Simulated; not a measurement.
# Gd2Br2Se, r2SCAN: a self-consistent calculation at fixed positions

Program: an electronic-structure code (development build), plane waves with its own PAW datasets. The cell is a known structure type with other elements put in, then strained and with its atoms displaced. It was generated, and needn't be a real material.

## Input

Lengths are in Å, energies in eV and positions fractional. Keys for the starting density, mixing and convergence are left out.

```yaml
crystal:
  lattice:
    - [4.583107, 0.101891, -0.098523]
    - [-2.203313, 3.718901, 0.043534]
    - [-0.170438, -0.01144, 7.787152]
  atoms:
    - { symbol: Gd, position: [0.313913, 0.66699, 0.293774] }
    - { symbol: Gd, position: [0.638407, 0.348567, 0.722692] }
    - { symbol: Br, position: [0.375417, 0.70397, 0.675138] }
    - { symbol: Br, position: [0.705601, 0.329586, 0.346332] }
    - { symbol: Se, position: [0.02332, 0.997388, 0.006094] }
kpoints:
  mp_grid: { grid: [5, 5, 3], shift: [0.5, 0.5, 0.5] }
magnetization:
  spin_polarized: false
scf:
  occupations: { method: fermi_dirac }
  lower_state_search: standard
hamiltonian:
  pseudopotentials: { kind: paw }
  xc: r2scan
basis:
  ecutwfc: 500
```

## Result

- Free energy: -29747.0740 eV per cell, -5949.4148 eV per atom (its zero depends on the PAW datasets)
- Energy extrapolated to zero smearing: -29747.0446 eV per cell
- Valence electrons: 66
- k-points at the start of the run: 38
- Spin: not polarised

Electrons near each atom are the smooth valence density's integral over a sphere (radii in Å: Gd 1.40, Br 1.40, Se 1.40). The spheres may overlap, only waves up to 11 Å⁻¹ are summed, and the values aren't ionic charges.

| Atom | Electrons |
|---|---|
| Gd 1 | 16.06 |
| Gd 2 | 16.13 |
| Br 3 | 6.54 |
| Br 4 | 6.46 |
| Se 5 | 14.98 |

Long-wave Fourier components of the smooth valence density, as its integral over the cell times exp(-iG·r), in electrons:

| h k l | d, Å | Re | Im |
|---|---|---|---|
| 0 0 1 | 7.782 | 1.75 | 0.22 |
| 1 0 0 | 3.993 | -4.90 | -2.81 |
| 0 0 2 | 3.891 | -13.9 | 1.90 |
| 1 -1 0 | 3.834 | -3.14 | -3.48 |
| 0 1 0 | 3.767 | -4.02 | 1.18 |
| 1 0 -1 | 3.609 | 31.2 | 4.02 |
| 1 0 1 | 3.498 | 1.94 | -6.26 |
| 1 -1 -1 | 3.489 | 1.22 | -6.75 |
| 0 1 -1 | 3.393 | 2.47 | 0.33 |
| 1 -1 1 | 3.392 | 31.5 | 1.59 |
| 0 1 1 | 3.389 | 29.5 | -1.73 |
| 1 0 -2 | 2.842 | 17.6 | -0.90 |
| 1 -1 -2 | 2.781 | 23.1 | 3.80 |
| 1 0 2 | 2.734 | 24.2 | -0.52 |

This state isn't known to be the ground state.
